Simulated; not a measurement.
# ZnH2, B3LYP: a self-consistent calculation at fixed positions

Program: an electronic-structure code (development build), plane waves with its own PAW datasets. The cell is a known structure type with other elements put in, then strained and with its atoms displaced. It was generated, and needn't be a real material.

## Input

Lengths are in Å, energies in eV and positions fractional. Keys for the starting density, mixing and convergence are left out.

```yaml
crystal:
  lattice:
    - [2.675389, 0.049138, 0.028259]
    - [-1.29514, 2.345416, -0.059041]
    - [0.016638, -1.662584, 4.539363]
  atoms:
    - { symbol: Zn, position: [0.009997, 0.033501, 0.004756] }
    - { symbol: H, position: [0.195784, 0.453921, 0.77469] }
    - { symbol: H, position: [0.751343, 0.479301, 0.225342] }
kpoints:
  mp_grid: { grid: [5, 5, 2], shift: [0, 0, 0] }
magnetization:
  spin_polarized: false
scf:
  occupations: { method: fermi_dirac, width: 0.0382 }
hamiltonian:
  pseudopotentials: { kind: paw }
  xc: b3lyp
basis:
  ecutwfc: 420
```

## Result

The hybrid ran on the mesh above. Its free energy and density were then corrected to a 8×8×4 mesh, by adding the change that a BLYP run showed between the two meshes.

- Free energy: -3358.1462 eV per cell, -1119.3821 eV per atom (its zero depends on the PAW datasets)
- Valence electrons: 14
- k-points at the start of the run: 26
- Spin: not polarised

Electrons near each atom are the smooth valence density's integral over a sphere (radii in Å: Zn 1.40, H 0.66). The spheres may overlap, only waves up to 11 Å⁻¹ are summed, and the values aren't ionic charges.

| Atom | Electrons |
|---|---|
| Zn 1 | 11.57 |
| H 2 | 0.69 |
| H 3 | 0.70 |

Long-wave Fourier components of the smooth valence density, as its integral over the cell times exp(-iG·r), in electrons:

| h k l | d, Å | Re | Im |
|---|---|---|---|
| 0 0 1 | 4.506 | 10.2 | -0.29 |
| 0 1 -1 | 2.347 | 6.85 | -1.38 |
| 1 0 0 | 2.330 | 7.38 | -0.42 |
| 0 0 2 | 2.253 | 6.04 | -0.42 |
| 1 -1 0 | 2.246 | 6.80 | 1.04 |
| 1 0 -1 | 2.233 | 5.95 | -0.42 |
| 0 1 0 | 2.208 | 5.71 | -1.72 |
| 1 -1 1 | 2.196 | 5.77 | 0.88 |
| 0 1 -2 | 1.974 | 7.14 | -0.77 |
| 1 0 1 | 1.938 | 7.18 | -0.43 |
| 1 -1 -1 | 1.865 | 6.80 | 1.04 |
| 1 -1 2 | 1.781 | 5.56 | 0.53 |
| 1 0 -2 | 1.780 | 5.39 | -0.10 |
| 0 1 1 | 1.749 | 5.42 | -1.41 |

This state isn't known to be the ground state.
